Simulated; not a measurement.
# CoCr, PBE: a self-consistent calculation at fixed positions

Program: an electronic-structure code (development build), plane waves with its own PAW datasets. The cell is a known structure type with other elements put in, at an estimated volume, with no exact symmetry. It was generated, and needn't be a real material.

## Input

Lengths are in Å, energies in eV and positions fractional. Keys for the starting density, mixing and convergence are left out.

```yaml
crystal:
  lattice:
    - [2.58776463, 0.06923956, -0.0735903]
    - [0.04711835, 2.58927721, 0.04889232]
    - [-0.06580646, -0.10431428, 3.59493627]
  atoms:
    - { symbol: Co, position: [0.989073292, 0.027409484, 0.00925894], spin: 2.98, spin_axis: [0.0, 0.0, 1.0] }
    - { symbol: Cr, position: [0.473885431, 0.525626338, 0.514906217], spin: 2.98, spin_axis: [0.86603, 0.0, 0.5] }
kpoints:
  mp_grid: { grid: [7, 7, 5], shift: [0.0, 0.5, 0.5] }
magnetization:
  noncollinear: true
  spin_orbit: false
scf:
  occupations: { method: gaussian, width: 0.0796 }
hamiltonian:
  pseudopotentials: { kind: paw }
  xc: pbe
basis:
  ecutwfc: 420
```

## Result

The moments were held by a constraint that the input above leaves out: spin_locking {"lock_directions": true}.

- Free energy: -8503.6122 eV per cell, -4251.8061 eV per atom (its zero depends on the PAW datasets)
- Energy extrapolated to zero smearing: -8503.6086 eV per cell
- Valence electrons: 31
- k-points at the start of the run: 123
- Spin: spinor wavefunctions
- Total spin moment of the cell: about (0.0, 0.0, 0.0) μB

Electrons near each atom are the smooth valence density's integral over a sphere (radii in Å: Co 1.39, Cr 1.40). The spheres may overlap, only waves up to 11 Å⁻¹ are summed, and the values aren't ionic charges. The spin moments are the program's own, under a smooth weight round each atom that overlaps its neighbours', so an atom can show some of a neighbour's spin and they needn't add up to the total.

| Atom | Electrons | Spin moment (x, y, z), μB |
|---|---|---|
| Co 1 | 16.96 | 0.00, 0.00, 0.00 |
| Cr 2 | 13.65 | 0.04, 0.00, 0.02 |

Long-wave Fourier components of the smooth valence density, as its integral over the cell times exp(-iG·r), in electrons:

| h k l | d, Å | Re | Im |
|---|---|---|---|
| 0 0 1 | 3.593 | 3.25 | 0.18 |
| 0 1 0 | 2.587 | 3.14 | -0.64 |
| 1 0 0 | 2.584 | 3.29 | -0.58 |
| 1 0 -1 | 2.146 | 16.8 | 3.07 |
| 0 1 -1 | 2.108 | 16.8 | -1.60 |
| 0 1 1 | 2.091 | 16.2 | -3.98 |
| 1 0 1 | 2.053 | 16.4 | 0.57 |
| 1 1 0 | 1.870 | 14.9 | -0.91 |
| 0 0 2 | 1.796 | 14.2 | -2.08 |
| 1 -1 0 | 1.790 | 13.7 | 3.87 |
| 1 1 -1 | 1.687 | 2.80 | -0.88 |
| 1 1 1 | 1.632 | 2.66 | -0.80 |
| 1 -1 -1 | 1.619 | 2.82 | 0.25 |
| 1 -1 1 | 1.585 | 2.71 | 0.26 |
